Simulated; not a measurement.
# SmHg2, PBE: a self-consistent calculation at fixed positions

Program: an electronic-structure code (development build), plane waves with its own PAW datasets. The cell is a known structure type with other elements put in, then strained and with its atoms displaced. It was generated, and needn't be a real material.

## Input

Lengths are in Å, energies in eV and positions fractional. Keys for the starting density, mixing and convergence are left out.

```yaml
crystal:
  lattice:
    - [2.58623, 4.587021, -0.093577]
    - [-2.611607, 4.601673, -0.138199]
    - [0.030991, -0.092937, 3.576887]
  atoms:
    - { symbol: Sm, position: [0.979839, 0.998446, 0.009416] }
    - { symbol: Hg, position: [0.36753, 0.299218, 0.42327] }
    - { symbol: Hg, position: [0.659514, 0.659111, 0.571687] }
kpoints:
  mp_grid: { grid: [4, 4, 5], shift: [0.5, 0.5, 0.0] }
magnetization:
  spin_polarized: true
scf:
  occupations: { method: fermi_dirac }
hamiltonian:
  pseudopotentials: { kind: paw }
  xc: pbe
basis:
  ecutwfc: 420
```

## Result

- Free energy: -35872.7881 eV per cell, -11957.5960 eV per atom (its zero depends on the PAW datasets)
- Energy extrapolated to zero smearing: -35872.6447 eV per cell
- Valence electrons: 56
- k-points at the start of the run: 40
- Spin: collinear
- Total spin moment of the cell: about 6.1 μB

Electrons near each atom are the smooth valence density's integral over a sphere (radii in Å: Sm 1.40, Hg 1.40). The spheres may overlap, only waves up to 11 Å⁻¹ are summed, and the values aren't ionic charges. The spin moments are the program's own, from other spheres that don't overlap.

| Atom | Electrons | Spin moment, μB |
|---|---|---|
| Sm 1 | 13.71 | 5.79 |
| Hg 2 | 18.58 | 0.01 |
| Hg 3 | 18.57 | 0.00 |

Long-wave Fourier components of the smooth valence density, as its integral over the cell times exp(-iG·r), in electrons:

| h k l | d, Å | Re | Im |
|---|---|---|---|
| 1 1 0 | 4.590 | -3.10 | 0.94 |
| 0 1 0 | 4.532 | -1.83 | -1.69 |
| 1 0 0 | 4.513 | -7.81 | 3.16 |
| 0 0 1 | 3.573 | -15.3 | -1.00 |
| 1 1 -1 | 2.892 | 8.50 | 1.65 |
| 0 1 -1 | 2.862 | 27.1 | 2.75 |
| 1 0 -1 | 2.816 | 29.2 | -0.64 |
| 1 0 1 | 2.787 | 12.4 | 0.23 |
| 0 1 1 | 2.753 | 7.40 | -0.49 |
| 1 1 1 | 2.752 | 26.7 | 1.77 |
| 1 2 0 | 2.643 | 29.4 | 5.02 |
| 2 1 0 | 2.631 | 29.1 | 1.14 |
| 1 -1 0 | 2.599 | 28.3 | -3.68 |
| 2 2 0 | 2.295 | -4.57 | 0.77 |

This state isn't known to be the ground state. An open f shell has many self-consistent states, and a run often ends in a higher one.
